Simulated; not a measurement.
# B4Ce2C4, r2SCAN: a self-consistent calculation at fixed positions

Program: an electronic-structure code (development build), plane waves with its own PAW datasets. The cell is strained, with displaced atoms. It was generated, and needn't be a real material.

## Input

Lengths are in Å, energies in eV and positions fractional. Keys for the starting density, mixing and convergence are left out.

```yaml
crystal:
  lattice:
    - [5.293211, 0.00058, 0.031335]
    - [0.00058, 5.378023, -0.015191]
    - [0.022439, -0.010878, 3.738208]
  atoms:
    - { symbol: B, position: [0.374082, 0.884636, 0.449209] }
    - { symbol: B, position: [0.170619, 0.389999, 0.457183] }
    - { symbol: B, position: [0.620666, 0.145224, 0.520867] }
    - { symbol: B, position: [0.856671, 0.644016, 0.561451] }
    - { symbol: Ce, position: [0.006935, 0.963126, 0.9864] }
    - { symbol: Ce, position: [0.510166, 0.519585, 0.963589] }
    - { symbol: C, position: [0.167302, 0.684573, 0.511372] }
    - { symbol: C, position: [0.369546, 0.171681, 0.516227] }
    - { symbol: C, position: [0.820867, 0.363029, 0.495572] }
    - { symbol: C, position: [0.639023, 0.862012, 0.499387] }
kpoints:
  mp_grid: { grid: [4, 4, 5], shift: [0.5, 0.0, 0.0] }
magnetization:
  spin_polarized: false
scf:
  occupations: { method: fermi_dirac }
  lower_state_search: standard
hamiltonian:
  pseudopotentials: { kind: paw }
  xc: r2scan
basis:
  ecutwfc: 500
```

## Result

- Free energy: -14814.0059 eV per cell, -1481.4006 eV per atom (its zero depends on the PAW datasets)
- Energy extrapolated to zero smearing: -14813.8852 eV per cell
- Valence electrons: 52
- k-points at the start of the run: 40
- Spin: not polarised

Electrons near each atom are the smooth valence density's integral over a sphere (radii in Å: B 1.15, Ce 1.40, C 1.06). The spheres may overlap, only waves up to 11 Å⁻¹ are summed, and the values aren't ionic charges.

| Atom | Electrons |
|---|---|
| B 1 | 4.25 |
| B 2 | 3.40 |
| B 3 | 4.42 |
| B 4 | 3.75 |
| Ce 5 | 9.44 |
| Ce 6 | 9.52 |
| C 7 | 4.33 |
| C 8 | 4.60 |
| C 9 | 4.16 |
| C 10 | 4.49 |

Long-wave Fourier components of the smooth valence density, as its integral over the cell times exp(-iG·r), in electrons:

| h k l | d, Å | Re | Im |
|---|---|---|---|
| 0 1 0 | 5.378 | -0.03 | 3.26 |
| 1 0 0 | 5.293 | -2.17 | 0.17 |
| 1 1 0 | 3.773 | 6.11 | 1.12 |
| 1 -1 0 | 3.772 | 5.23 | -2.78 |
| 0 0 1 | 3.738 | -6.22 | 2.32 |
| 0 1 -1 | 3.078 | 0.16 | 2.54 |
| 1 0 1 | 3.071 | 0.83 | -0.37 |
| 0 1 1 | 3.061 | -0.75 | 0.75 |
| 1 0 -1 | 3.036 | 2.58 | 0.46 |
| 0 2 0 | 2.689 | 3.09 | 1.69 |
| 1 -1 1 | 2.672 | 13.0 | 1.52 |
| 1 1 1 | 2.661 | 10.4 | 0.04 |
| 1 1 -1 | 2.650 | 11.5 | -1.60 |
| 2 0 0 | 2.647 | 3.18 | -0.68 |

This state isn't known to be the ground state.
